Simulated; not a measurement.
# AgNMn3, a composed functional: a self-consistent calculation at fixed positions

Program: an electronic-structure code (development build), plane waves with its own PAW datasets. The cell is strained, with displaced atoms. It was generated, and needn't be a real material.

## Input

Lengths are in Å, energies in eV and positions fractional. Keys for the starting density, mixing and convergence are left out.

```yaml
crystal:
  lattice:
    - [4.13243, 0.070164, 0.039953]
    - [0.070164, 4.19636, -0.022903]
    - [0.039953, -0.022903, 4.098368]
  atoms:
    - { symbol: Ag, position: [0.942278, 0.015786, 0.992623] }
    - { symbol: "N", position: [0.512235, 0.50619, 0.481013] }
    - { symbol: Mn, position: [0.991052, 0.460589, 0.528479], spin: 4.5 }
    - { symbol: Mn, position: [0.492685, 0.961422, 0.466814], spin: 4.5 }
    - { symbol: Mn, position: [0.533504, 0.486614, 0.994022], spin: 4.5 }
kpoints:
  mp_grid: { grid: [3, 3, 3], shift: [0, 0, 0] }
magnetization:
  spin_polarized: true
scf:
  occupations: { method: fermi_dirac }
  lower_state_search: full
hamiltonian:
  pseudopotentials: { kind: paw }
  xc: { exchange: pbesol, correlation: pbesol, exx: { coeff: 0.101 } }
basis:
  ecutwfc: 420
```

## Result

The hybrid ran on the mesh above. Its free energy and density were then corrected to a 4×4×5 mesh, by adding the change that a PBEsol run showed between the two meshes.

- Free energy: -19525.4534 eV per cell, -3905.0907 eV per atom (its zero depends on the PAW datasets)
- Valence electrons: 69
- k-points at the start of the run: 14
- Spin: collinear
- Total spin moment of the cell: about 4.0 μB

Electrons near each atom are the smooth valence density's integral over a sphere (radii in Å: Ag 1.40, N 1.02, Mn 1.40). The spheres may overlap, only waves up to 11 Å⁻¹ are summed, and the values aren't ionic charges. The spin moments are the program's own, from other spheres that don't overlap.

| Atom | Electrons | Spin moment, μB |
|---|---|---|
| Ag 1 | 18.22 | 0.02 |
| N 2 | 4.99 | -0.04 |
| Mn 3 | 14.38 | 3.41 |
| Mn 4 | 14.43 | 3.30 |
| Mn 5 | 14.49 | -3.30 |

Long-wave Fourier components of the smooth valence density, as its integral over the cell times exp(-iG·r), in electrons:

| h k l | d, Å | Re | Im |
|---|---|---|---|
| 0 1 0 | 4.194 | -0.99 | -2.43 |
| 1 0 0 | 4.130 | -1.69 | 8.38 |
| 0 0 1 | 4.098 | -0.48 | 0.32 |
| 1 1 0 | 2.994 | 6.00 | -4.50 |
| 0 1 -1 | 2.948 | 4.46 | 1.04 |
| 1 0 1 | 2.938 | 4.38 | 10.7 |
| 0 1 1 | 2.914 | 6.52 | -5.39 |
| 1 -1 0 | 2.894 | 4.08 | 6.35 |
| 1 0 -1 | 2.881 | 5.19 | 1.64 |
| 1 1 1 | 2.424 | 32.7 | 7.76 |
| 1 1 -1 | 2.410 | 32.9 | 6.27 |
| 1 -1 1 | 2.389 | 31.8 | -0.54 |
| 1 -1 -1 | 2.340 | 31.3 | -1.86 |
| 0 2 0 | 2.097 | 32.6 | 6.82 |

This state isn't known to be the ground state.
